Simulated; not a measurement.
# SnThNi, r2SCAN: a self-consistent calculation at fixed positions

Program: an electronic-structure code (development build), plane waves with its own PAW datasets. The cell is strained, with displaced atoms. It was generated, and needn't be a real material.

## Input

Lengths are in Å, energies in eV and positions fractional. Keys for the starting density, mixing and convergence are left out.

```yaml
crystal:
  lattice:
    - [-0.069193, 3.27691, 3.211136]
    - [3.159023, -0.048278, 3.190221]
    - [3.167579, 3.264551, -0.056834]
  atoms:
    - { symbol: Sn, position: [0.435246, 0.549728, 0.469167] }
    - { symbol: Th, position: [0.149548, 0.288417, 0.303251] }
    - { symbol: Ni, position: [0.989878, 0.045364, 0.96763] }
kpoints:
  mp_grid: { grid: [5, 5, 5], shift: [0.5, 0.5, 0.0] }
magnetization:
  spin_polarized: false
scf:
  occupations: { method: fermi_dirac }
  lower_state_search: "off"
hamiltonian:
  pseudopotentials: { kind: paw }
  xc: r2scan
basis:
  ecutwfc: 500
```

## Result

- Free energy: -25125.7535 eV per cell, -8375.2512 eV per atom (its zero depends on the PAW datasets)
- Energy extrapolated to zero smearing: -25125.7192 eV per cell
- Valence electrons: 44
- k-points at the start of the run: 63
- Spin: not polarised

Electrons near each atom are the smooth valence density's integral over a sphere (radii in Å: Sn 1.40, Th 1.40, Ni 1.38). The spheres may overlap, only waves up to 11 Å⁻¹ are summed, and the values aren't ionic charges.

| Atom | Electrons |
|---|---|
| Sn 1 | 12.73 |
| Th 2 | 8.93 |
| Ni 3 | 17.68 |

Long-wave Fourier components of the smooth valence density, as its integral over the cell times exp(-iG·r), in electrons:

| h k l | d, Å | Re | Im |
|---|---|---|---|
| 1 0 0 | 3.781 | 9.38 | -7.45 |
| 0 0 1 | 3.762 | 3.29 | -4.11 |
| 0 1 0 | 3.747 | 3.83 | -6.63 |
| 1 1 1 | 3.674 | 5.42 | 2.39 |
| 1 0 1 | 3.294 | 16.6 | 7.44 |
| 1 1 0 | 3.228 | 18.3 | -4.01 |
| 0 1 1 | 3.197 | 19.0 | 0.25 |
| 0 1 -1 | 2.319 | 17.8 | -8.40 |
| 1 -1 0 | 2.316 | 17.0 | 9.58 |
| 1 0 -1 | 2.300 | 18.7 | 1.22 |
| 2 1 1 | 2.293 | 17.8 | 5.62 |
| 1 1 2 | 2.273 | 18.5 | 4.51 |
| 1 2 1 | 2.244 | 18.6 | -3.89 |
| 1 -1 1 | 1.989 | 6.22 | 0.62 |

This state isn't known to be the ground state.
